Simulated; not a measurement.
# Cs2Ni2Cl6, PBE: a self-consistent calculation at fixed positions

Program: an electronic-structure code (development build), plane waves with its own PAW datasets. The cell matches entry 2007344 of the Crystallography Open Database, at 1.042 times its volume per atom.

## Input

Lengths are in Å, energies in eV and positions fractional. Keys for the starting density, mixing and convergence are left out.

```yaml
crystal:
  lattice:
    - [7.27110998, 0.0, 0.0]
    - [-3.63555499, 6.29696781, 0.0]
    - [0.0, 0.0, 6.02698058]
  atoms:
    - { symbol: Cs, position: [0.3333, 0.6667, 0.75] }
    - { symbol: Cs, position: [0.6666, 0.3333, 0.25] }
    - { symbol: Ni, position: [0.0, 0.0, 0.0], spin: 2.0 }
    - { symbol: Ni, position: [0.0, 0.0, 0.5], spin: -2.0 }
    - { symbol: Cl, position: [0.15346, 0.30692, 0.25] }
    - { symbol: Cl, position: [0.84654, 0.15346, 0.75] }
    - { symbol: Cl, position: [0.69308, 0.84654, 0.25] }
    - { symbol: Cl, position: [0.84654, 0.69308, 0.75] }
    - { symbol: Cl, position: [0.15346, 0.84654, 0.25] }
    - { symbol: Cl, position: [0.30692, 0.15346, 0.75] }
kpoints:
  mp_grid: { grid: [3, 3, 3], shift: [0.0, 0.0, 0.5] }
magnetization:
  spin_polarized: true
scf:
  occupations: { method: fermi_dirac, width: 0.0214 }
hamiltonian:
  pseudopotentials: { kind: paw }
  xc: pbe
basis:
  ecutwfc: 420
```

## Result

- Free energy: -29510.1818 eV per cell, -2951.0182 eV per atom (its zero depends on the PAW datasets)
- Energy extrapolated to zero smearing: -29510.1818 eV per cell
- Valence electrons: 96
- k-points at the start of the run: 10
- Spin: collinear
- Total spin moment of the cell: about 0.0 μB

Electrons near each atom are the smooth valence density's integral over a sphere (radii in Å: Cs 1.40, Ni 1.38, Cl 1.28). The spheres may overlap, only waves up to 11 Å⁻¹ are summed, and the values aren't ionic charges. The spin moments are the program's own, from other spheres that don't overlap.

| Atom | Electrons | Spin moment, μB |
|---|---|---|
| Cs 1 | 6.67 | 0.00 |
| Cs 2 | 6.67 | 0.00 |
| Ni 3 | 17.23 | 1.48 |
| Ni 4 | 17.23 | -1.48 |
| Cl 5 | 6.22 | 0.00 |
| Cl 6 | 6.22 | 0.00 |
| Cl 7 | 6.22 | 0.00 |
| Cl 8 | 6.22 | 0.00 |
| Cl 9 | 6.22 | 0.00 |
| Cl 10 | 6.22 | 0.00 |

Long-wave Fourier components of the smooth valence density, as its integral over the cell times exp(-iG·r), in electrons:

| h k l | d, Å | Re | Im |
|---|---|---|---|
| 0 1 0 | 6.297 | 36.0 | 0.00 |
| 1 0 0 | 6.297 | 36.0 | 0.00 |
| 1 -1 0 | 6.297 | 36.0 | 0.00 |
| 0 1 1 | 4.354 | -1.67 | 0.00 |
| 0 1 -1 | 4.354 | 1.67 | 0.00 |
| 1 0 1 | 4.354 | 1.67 | 0.00 |
| 1 0 -1 | 4.354 | -1.67 | 0.00 |
| 1 -1 1 | 4.354 | -1.67 | 0.00 |
| 1 -1 -1 | 4.354 | 1.67 | 0.00 |
| 1 1 0 | 3.636 | 29.0 | 0.00 |
| 1 -2 0 | 3.636 | 29.0 | 0.00 |
| 2 -1 0 | 3.636 | 29.0 | 0.01 |
| 0 2 0 | 3.148 | 13.3 | 0.00 |
| 2 0 0 | 3.148 | 13.3 | 0.00 |

This state isn't known to be the ground state.
